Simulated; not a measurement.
# La6Ga2N6, r2SCAN: a self-consistent calculation at fixed positions

Program: an electronic-structure code (development build), plane waves with its own PAW datasets. The cell is a known structure type with other elements put in, at an estimated volume. It was generated, and needn't be a real material.

## Input

Lengths are in Å, energies in eV and positions fractional. Keys for the starting density, mixing and convergence are left out.

```yaml
crystal:
  lattice:
    - [7.644409, 0.0, 0.0]
    - [-3.822204, 6.620255, 0.0]
    - [0.0, 0.0, 5.453092]
  atoms:
    - { symbol: La, position: [0.35678, 0.28378, 0.25] }
    - { symbol: La, position: [0.073, 0.35678, 0.75] }
    - { symbol: La, position: [0.71622, 0.073, 0.25] }
    - { symbol: La, position: [0.64322, 0.71622, 0.75] }
    - { symbol: La, position: [0.927, 0.64322, 0.25] }
    - { symbol: La, position: [0.28378, 0.927, 0.75] }
    - { symbol: Ga, position: [0.3333, 0.6667, 0.25] }
    - { symbol: Ga, position: [0.6666, 0.3333, 0.75] }
    - { symbol: "N", position: [0.0922, 0.3988, 0.25] }
    - { symbol: "N", position: [0.6934, 0.0922, 0.75] }
    - { symbol: "N", position: [0.6012, 0.6934, 0.25] }
    - { symbol: "N", position: [0.9078, 0.6012, 0.75] }
    - { symbol: "N", position: [0.3066, 0.9078, 0.25] }
    - { symbol: "N", position: [0.3988, 0.3066, 0.75] }
kpoints:
  mp_grid: { grid: [3, 3, 4], shift: [0.0, 0.0, 0.0] }
magnetization:
  spin_polarized: false
scf:
  occupations: { method: fermi_dirac, width: 0.0383 }
  lower_state_search: "off"
hamiltonian:
  pseudopotentials: { kind: paw }
  xc: r2scan
basis:
  ecutwfc: 500
```

## Result

- Free energy: -47492.6416 eV per cell, -3392.3315 eV per atom (its zero depends on the PAW datasets)
- Energy extrapolated to zero smearing: -47492.6227 eV per cell
- Valence electrons: 122
- k-points at the start of the run: 15
- Spin: not polarised

Electrons near each atom are the smooth valence density's integral over a sphere (radii in Å: La 1.40, Ga 1.40, N 1.02). The spheres may overlap, only waves up to 11 Å⁻¹ are summed, and the values aren't ionic charges.

| Atom | Electrons |
|---|---|
| La 1 | 8.21 |
| La 2 | 8.20 |
| La 3 | 8.20 |
| La 4 | 8.21 |
| La 5 | 8.20 |
| La 6 | 8.20 |
| Ga 7 | 12.78 |
| Ga 8 | 12.78 |
| N 9 | 4.79 |
| N 10 | 4.79 |
| N 11 | 4.79 |
| N 12 | 4.79 |
| N 13 | 4.79 |
| N 14 | 4.79 |

Long-wave Fourier components of the smooth valence density, as its integral over the cell times exp(-iG·r), in electrons:

| h k l | d, Å | Re | Im |
|---|---|---|---|
| 0 1 0 | 6.620 | -13.7 | 0.00 |
| 1 0 0 | 6.620 | -13.7 | 0.00 |
| 1 -1 0 | 6.620 | -13.7 | 0.00 |
| 0 1 1 | 4.209 | 17.8 | 0.00 |
| 0 1 -1 | 4.209 | -17.8 | 0.00 |
| 1 0 1 | 4.209 | -17.8 | -0.01 |
| 1 0 -1 | 4.209 | 17.8 | 0.01 |
| 1 -1 1 | 4.209 | 17.8 | 0.01 |
| 1 -1 -1 | 4.209 | -17.8 | -0.01 |
| 1 1 0 | 3.822 | -2.88 | 0.01 |
| 1 -2 0 | 3.822 | -2.88 | 0.01 |
| 2 -1 0 | 3.822 | -2.88 | 0.01 |
| 0 2 0 | 3.310 | -14.9 | 0.00 |
| 2 0 0 | 3.310 | -14.9 | -0.01 |

This state isn't known to be the ground state.
